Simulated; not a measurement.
# Er4Si4, PBE +U: a self-consistent calculation at fixed positions

Program: an electronic-structure code (development build), plane waves with its own PAW datasets. The cell matches entry 2310466 of the Crystallography Open Database, at 1.009 times its volume per atom.

## Input

Lengths are in Å, energies in eV and positions fractional. Keys for the starting density, mixing and convergence are left out.

```yaml
crystal:
  lattice:
    - [4.2021463, 10.38000339, 0.0]
    - [2.10107315, -5.1900017, 0.0]
    - [0.0, 0.0, -3.79095776]
  atoms:
    - { symbol: Er, position: [0.07005, 0.8599, 0.75], spin: 3.0 }
    - { symbol: Er, position: [0.57005, 0.8599, 0.75], spin: 3.0 }
    - { symbol: Er, position: [0.42995, 0.1401, 0.25], spin: 3.0 }
    - { symbol: Er, position: [0.92995, 0.1401, 0.25], spin: 3.0 }
    - { symbol: Si, position: [0.2163, 0.5674, 0.75] }
    - { symbol: Si, position: [0.7163, 0.5674, 0.75] }
    - { symbol: Si, position: [0.2837, 0.4326, 0.25] }
    - { symbol: Si, position: [0.7837, 0.4326, 0.25] }
kpoints:
  mp_grid: { grid: [3, 5, 5], shift: [0.5, 0.5, 0.5] }
magnetization:
  spin_polarized: true
scf:
  occupations: { method: fermi_dirac }
hamiltonian:
  pseudopotentials: { kind: paw }
  xc: pbe
  hubbard:
    projectors: all-electron-ortho-atomic
    sites: [{ species: Er, l: f, u_eff: 5.13 }]
basis:
  ecutwfc: 420
```

## Result

- Free energy: -50895.5236 eV per cell, -6361.9405 eV per atom (its zero depends on the PAW datasets)
- Energy extrapolated to zero smearing: -50895.4390 eV per cell
- Valence electrons: 104
- k-points at the start of the run: 38 (the crystal's symmetry wasn't imposed)
- Spin: collinear
- Total spin moment of the cell: about 12.4 μB

Electrons near each atom are the smooth valence density's integral over a sphere (radii in Å: Er 1.40, Si 1.40). The spheres may overlap, only waves up to 11 Å⁻¹ are summed, and the values aren't ionic charges. The spin moments are the program's own, from other spheres that don't overlap.

| Atom | Electrons | Spin moment, μB |
|---|---|---|
| Er 1 | 19.90 | 3.03 |
| Er 2 | 19.90 | 3.03 |
| Er 3 | 19.90 | 3.03 |
| Er 4 | 19.90 | 3.03 |
| Si 5 | 3.61 | -0.01 |
| Si 6 | 3.61 | -0.01 |
| Si 7 | 3.61 | -0.01 |
| Si 8 | 3.61 | -0.01 |

Long-wave Fourier components of the smooth valence density, as its integral over the cell times exp(-iG·r), in electrons:

| h k l | d, Å | Re | Im |
|---|---|---|---|
| 2 -1 0 | 5.190 | -6.98 | 0.00 |
| 0 1 0 | 3.895 | 35.5 | 0.00 |
| 2 0 0 | 3.895 | 35.5 | 0.00 |
| 2 -1 1 | 3.061 | 53.5 | 0.00 |
| 2 -1 -1 | 3.061 | -53.5 | 0.00 |
| 0 1 1 | 2.717 | -42.4 | 0.00 |
| 0 1 -1 | 2.717 | 42.4 | 0.00 |
| 2 0 1 | 2.717 | 42.4 | 0.00 |
| 2 0 -1 | 2.717 | -42.4 | 0.00 |
| 2 -2 0 | 2.671 | -47.0 | 0.00 |
| 4 -1 0 | 2.671 | -47.0 | 0.00 |
| 4 -2 0 | 2.595 | -48.4 | 0.00 |
| 2 -2 1 | 2.183 | 21.9 | 0.00 |
| 2 -2 -1 | 2.183 | -21.9 | 0.00 |

This state isn't known to be the ground state. An open f shell has many self-consistent states, and a run often ends in a higher one.
